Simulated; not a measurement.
# O2S2La2Fe2, r2SCAN with spin-orbit coupling: a self-consistent calculation at fixed positions

Program: an electronic-structure code (development build), plane waves with its own PAW datasets. The cell is a known structure type with other elements put in, at an estimated volume. It was generated, and needn't be a real material.

## Input

Lengths are in Å, energies in eV and positions fractional. Keys for the starting density, mixing and convergence are left out.

```yaml
crystal:
  lattice:
    - [4.023727, 0.0, 0.0]
    - [0.0, 4.023727, 0.0]
    - [0.0, 0.0, 8.575994]
  atoms:
    - { symbol: O, position: [0.25, 0.75, 0.0] }
    - { symbol: O, position: [0.75, 0.25, 0.0] }
    - { symbol: S, position: [0.25, 0.25, 0.661] }
    - { symbol: S, position: [0.75, 0.75, 0.339] }
    - { symbol: La, position: [0.25, 0.25, 0.1478] }
    - { symbol: La, position: [0.75, 0.75, 0.8522] }
    - { symbol: Fe, position: [0.25, 0.75, 0.5], spin: 4, spin_axis: [-0.10792, -0.95202, 0.28637] }
    - { symbol: Fe, position: [0.75, 0.25, 0.5], spin: 4, spin_axis: [-0.10792, -0.95202, 0.28637] }
kpoints:
  mp_grid: { grid: [5, 5, 2], shift: [0.5, 0.5, 0.0] }
magnetization:
  noncollinear: true
  spin_orbit: true
scf:
  occupations: { method: fermi_dirac, width: 0.0303 }
hamiltonian:
  pseudopotentials: { kind: paw_fr }
  xc: r2scan
basis:
  ecutwfc: 500
```

## Result

- Free energy: -24431.0154 eV per cell, -3053.8769 eV per atom (its zero depends on the PAW datasets)
- Energy extrapolated to zero smearing: -24431.0154 eV per cell
- Valence electrons: 78
- k-points at the start of the run: 26
- Spin: spinor wavefunctions
- Total spin moment of the cell: about (-0.7, -5.7, 1.7) μB

Electrons near each atom are the smooth valence density's integral over a sphere (radii in Å: O 0.95, S 1.32, La 1.40, Fe 1.40). The spheres may overlap, only waves up to 11 Å⁻¹ are summed, and the values aren't ionic charges. The spin moments are the program's own, under a smooth weight round each atom that overlaps its neighbours', so an atom can show some of a neighbour's spin and they needn't add up to the total.

| Atom | Electrons | Spin moment (x, y, z), μB |
|---|---|---|
| O 1 | 5.75 | 0.00, 0.00, 0.00 |
| O 2 | 5.75 | 0.00, 0.00, 0.00 |
| S 3 | 5.49 | -0.01, -0.12, 0.04 |
| S 4 | 5.49 | -0.01, -0.12, 0.04 |
| La 5 | 8.25 | 0.00, 0.02, -0.01 |
| La 6 | 8.25 | 0.00, 0.02, -0.01 |
| Fe 7 | 15.46 | -0.31, -2.71, 0.82 |
| Fe 8 | 15.46 | -0.31, -2.71, 0.82 |

Long-wave Fourier components of the smooth valence density, as its integral over the cell times exp(-iG·r), in electrons:

| h k l | d, Å | Re | Im |
|---|---|---|---|
| 0 0 1 | 8.576 | -13.1 | 0.00 |
| 0 0 2 | 4.288 | 30.3 | 0.00 |
| 0 1 1 | 3.643 | -2.62 | 0.00 |
| 0 1 -1 | 3.643 | 2.62 | 0.00 |
| 1 0 1 | 3.643 | -2.62 | 0.00 |
| 1 0 -1 | 3.643 | 2.62 | 0.00 |
| 0 1 2 | 2.934 | -11.9 | 0.00 |
| 0 1 -2 | 2.934 | 11.9 | 0.00 |
| 1 0 2 | 2.934 | -11.9 | 0.00 |
| 1 0 -2 | 2.934 | 11.9 | 0.00 |
| 0 0 3 | 2.859 | -15.4 | 0.00 |
| 1 1 0 | 2.845 | 18.8 | 0.00 |
| 1 -1 0 | 2.845 | -18.8 | 0.00 |
| 1 1 1 | 2.700 | -14.6 | 0.00 |

This state isn't known to be the ground state.
